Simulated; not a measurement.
# Pd3V, ωPBEh: a self-consistent calculation at fixed positions

Program: an electronic-structure code (development build), plane waves with its own PAW datasets. The cell is strained, with displaced atoms. It was generated, and needn't be a real material.

## Input

Lengths are in Å, energies in eV and positions fractional. Keys for the starting density, mixing and convergence are left out.

```yaml
crystal:
  lattice:
    - [-0.002578, 3.728276, -0.001885]
    - [3.728618, -0.002578, 0.002628]
    - [1.860372, 1.864749, -3.75629]
  atoms:
    - { symbol: Pd, position: [0.457226, 0.521296, 0.971044], spin: 1.0 }
    - { symbol: Pd, position: [0.821492, 0.284285, 0.484536], spin: 1.0 }
    - { symbol: Pd, position: [0.175707, 0.735156, 0.547828], spin: 1.0 }
    - { symbol: V, position: [0.027722, 0.05001, 0.009157], spin: 2.0 }
kpoints:
  mp_grid: { grid: [5, 5, 5], shift: [0, 0, 0] }
magnetization:
  spin_polarized: true
scf:
  occupations: { method: fermi_dirac }
hamiltonian:
  pseudopotentials: { kind: paw }
  xc: wpbeh
basis:
  ecutwfc: 420
```

## Result

- Free energy: -23829.0836 eV per cell, -5957.2709 eV per atom (its zero depends on the PAW datasets)
- Energy extrapolated to zero smearing: -23829.0703 eV per cell
- Valence electrons: 67
- k-points at the start of the run: 63
- Spin: collinear
- Total spin moment of the cell: about 1.0 μB

Electrons near each atom are the smooth valence density's integral over a sphere (radii in Å: Pd 1.40, V 1.40). The spheres may overlap, only waves up to 11 Å⁻¹ are summed, and the values aren't ionic charges. The spin moments are the program's own, from other spheres that don't overlap.

| Atom | Electrons | Spin moment, μB |
|---|---|---|
| Pd 1 | 17.99 | -0.01 |
| Pd 2 | 18.00 | -0.04 |
| Pd 3 | 18.03 | -0.05 |
| V 4 | 12.55 | 0.98 |

Long-wave Fourier components of the smooth valence density, as the integral over the cell of the density times exp(-iG·r), in electrons:

| h k l | d, Å | Re | Im |
|---|---|---|---|
| 0 0 1 | 3.757 | -3.60 | 4.58 |
| 0 1 0 | 3.342 | -7.93 | -0.86 |
| 1 0 1 | 3.341 | -9.12 | -6.97 |
| 1 0 0 | 3.338 | 7.75 | -4.84 |
| 0 1 1 | 3.338 | -5.43 | -3.66 |
| 1 -1 0 | 2.638 | -2.84 | 3.74 |
| 1 1 1 | 2.635 | -2.57 | 2.28 |
| 1 -1 1 | 2.161 | 29.4 | 4.53 |
| 1 1 0 | 2.157 | 27.0 | -2.46 |
| 1 -1 -1 | 2.157 | 28.3 | 5.48 |
| 1 1 2 | 2.157 | 27.8 | -3.60 |
| 0 1 -1 | 2.080 | 3.68 | 1.12 |
| 1 0 2 | 2.080 | 0.24 | -6.54 |
| 1 0 -1 | 2.078 | -11.4 | -2.52 |

This state isn't known to be the ground state.
